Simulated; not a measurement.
# MgCl2O2H4, PBE: a self-consistent calculation at fixed positions

Program: an electronic-structure code (development build), plane waves with its own PAW datasets. The cell matches entry 2102790 of the Crystallography Open Database, at 1.012 times its volume per atom.

## Input

Lengths are in Å, energies in eV and positions fractional. Keys for the starting density, mixing and convergence are left out.

```yaml
crystal:
  lattice:
    - [3.729241, 4.304449, 0.0]
    - [3.729241, -4.304449, 0.0]
    - [0.546882, 0.0, -3.624652]
  atoms:
    - { symbol: Mg, position: [0.0, 0.0, 0.0] }
    - { symbol: Cl, position: [0.23723, 0.23723, 0.4412] }
    - { symbol: Cl, position: [0.76277, 0.76277, 0.5588] }
    - { symbol: O, position: [0.2342, 0.7658, 0.0] }
    - { symbol: O, position: [0.7658, 0.2342, 0.0] }
    - { symbol: H, position: [0.40955, 0.80195, 0.977] }
    - { symbol: H, position: [0.19805, 0.59045, 0.023] }
    - { symbol: H, position: [0.59045, 0.19805, 0.023] }
    - { symbol: H, position: [0.80195, 0.40955, 0.977] }
kpoints:
  mp_grid: { grid: [3, 3, 5], shift: [0.0, 0.0, 0.5] }
magnetization:
  spin_polarized: false
scf:
  occupations: { method: fermi_dirac }
  lower_state_search: "off"
hamiltonian:
  pseudopotentials: { kind: paw }
  xc: pbe
total_charge: 1
basis:
  ecutwfc: 420
```

## Result

- Free energy: -5288.2711 eV per cell, -587.5857 eV per atom (its zero depends on the PAW datasets)
- Energy extrapolated to zero smearing: -5288.1648 eV per cell
- Valence electrons: 39
- k-points at the start of the run: 16
- Spin: not polarised

Electrons near each atom are the smooth valence density's integral over a sphere (radii in Å: Mg 1.40, Cl 1.28, O 0.95, H 0.66). The spheres may overlap, only waves up to 11 Å⁻¹ are summed, and the values aren't ionic charges.

| Atom | Electrons |
|---|---|
| Mg 1 | 9.20 |
| Cl 2 | 6.07 |
| Cl 3 | 6.07 |
| O 4 | 5.94 |
| O 5 | 5.94 |
| H 6 | 0.98 |
| H 7 | 0.98 |
| H 8 | 0.98 |
| H 9 | 0.98 |

Long-wave Fourier components of the smooth valence density, as its integral over the cell times exp(-iG·r), in electrons:

| h k l | d, Å | Re | Im |
|---|---|---|---|
| 0 1 0 | 5.601 | 9.88 | 0.00 |
| 1 0 0 | 5.601 | 9.88 | 0.00 |
| 1 -1 0 | 4.304 | 5.65 | 0.00 |
| 1 1 0 | 3.688 | 9.69 | 0.00 |
| 0 0 1 | 3.625 | 11.4 | 0.00 |
| 0 1 1 | 3.214 | 4.28 | 0.00 |
| 1 0 1 | 3.214 | 4.28 | 0.00 |
| 0 1 -1 | 2.897 | 9.26 | 0.00 |
| 1 0 -1 | 2.897 | 9.26 | 0.00 |
| 1 1 1 | 2.802 | 21.5 | 0.00 |
| 0 2 0 | 2.800 | -8.19 | 0.00 |
| 2 0 0 | 2.800 | -8.19 | 0.00 |
| 1 -1 1 | 2.773 | -8.51 | 0.00 |
| 1 -1 -1 | 2.773 | -8.51 | 0.00 |

This state isn't known to be the ground state.
